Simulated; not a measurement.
# F5KTi, revPBE: a self-consistent calculation at fixed positions

Program: an electronic-structure code (development build), plane waves with its own PAW datasets. The system is an isolated atom, molecule or cluster in a periodic box.

## Input

Lengths are in Å, energies in eV and positions fractional. Keys for the starting density, mixing and convergence are left out.

```yaml
crystal:
  lattice:
    - [16.476098, 0.0, 0.0]
    - [0.0, 15.462029, 0.0]
    - [0.0, 0.0, 15.480418]
  atoms:
    - { symbol: F, position: [0.353901047, 0.62288854, 0.51475896] }
    - { symbol: F, position: [0.42179701, 0.497997749, 0.623336514] }
    - { symbol: F, position: [0.358171431, 0.505949887, 0.376663486] }
    - { symbol: F, position: [0.427439714, 0.37711146, 0.485507218] }
    - { symbol: K, position: [0.646098953, 0.59732775, 0.428841468] }
    - { symbol: F, position: [0.500013475, 0.541542395, 0.467489205] }
    - { symbol: Ti, position: [0.390216246, 0.500163617, 0.498890678] }
kpoints:
  mp_grid: { grid: [1, 1, 1], shift: [0.0, 0.0, 0.0] }
magnetization:
  spin_polarized: false
scf:
  occupations: { method: fermi_dirac }
  lower_state_search: "off"
hamiltonian:
  pseudopotentials: { kind: paw }
  xc: revpbe
basis:
  ecutwfc: 420
```

## Result

- Free energy: -8098.7903 eV per cell, -1156.9700 eV per atom (its zero depends on the PAW datasets)
- Energy extrapolated to zero smearing: -8098.7903 eV per cell
- Valence electrons: 56
- k-points at the start of the run: 1
- Spin: not polarised

Electrons near each atom are the smooth valence density's integral over a sphere (radii in Å: F 0.96, K 1.40, Ti 1.40). The spheres may overlap, only waves up to 11 Å⁻¹ are summed, and the values aren't ionic charges.

| Atom | Electrons |
|---|---|
| F 1 | 6.62 |
| F 2 | 6.63 |
| F 3 | 6.63 |
| F 4 | 6.62 |
| K 5 | 7.76 |
| F 6 | 6.67 |
| Ti 7 | 11.05 |

Long-wave Fourier components of the smooth valence density, as its integral over the cell times exp(-iG·r), in electrons:

| h k l | d, Å | Re | Im |
|---|---|---|---|
| 1 0 0 | 16.476 | -42.6 | -18.6 |
| 0 0 1 | 15.480 | -50.0 | -4.99 |
| 0 1 0 | 15.462 | -49.3 | 6.66 |
| 1 0 1 | 11.282 | 39.5 | 18.9 |
| 1 0 -1 | 11.282 | 36.8 | 13.9 |
| 1 1 0 | 11.275 | 36.2 | 13.7 |
| 1 -1 0 | 11.275 | 39.3 | 20.2 |
| 0 1 1 | 10.940 | 45.3 | -1.78 |
| 0 1 -1 | 10.940 | 42.0 | -10.3 |
| 1 1 1 | 9.114 | -34.1 | -11.9 |
| 1 1 -1 | 9.114 | -30.6 | -11.7 |
| 1 -1 1 | 9.114 | -34.5 | -21.4 |
| 1 -1 -1 | 9.114 | -35.1 | -13.6 |
| 2 0 0 | 8.238 | 12.1 | 27.9 |

This state isn't known to be the ground state.
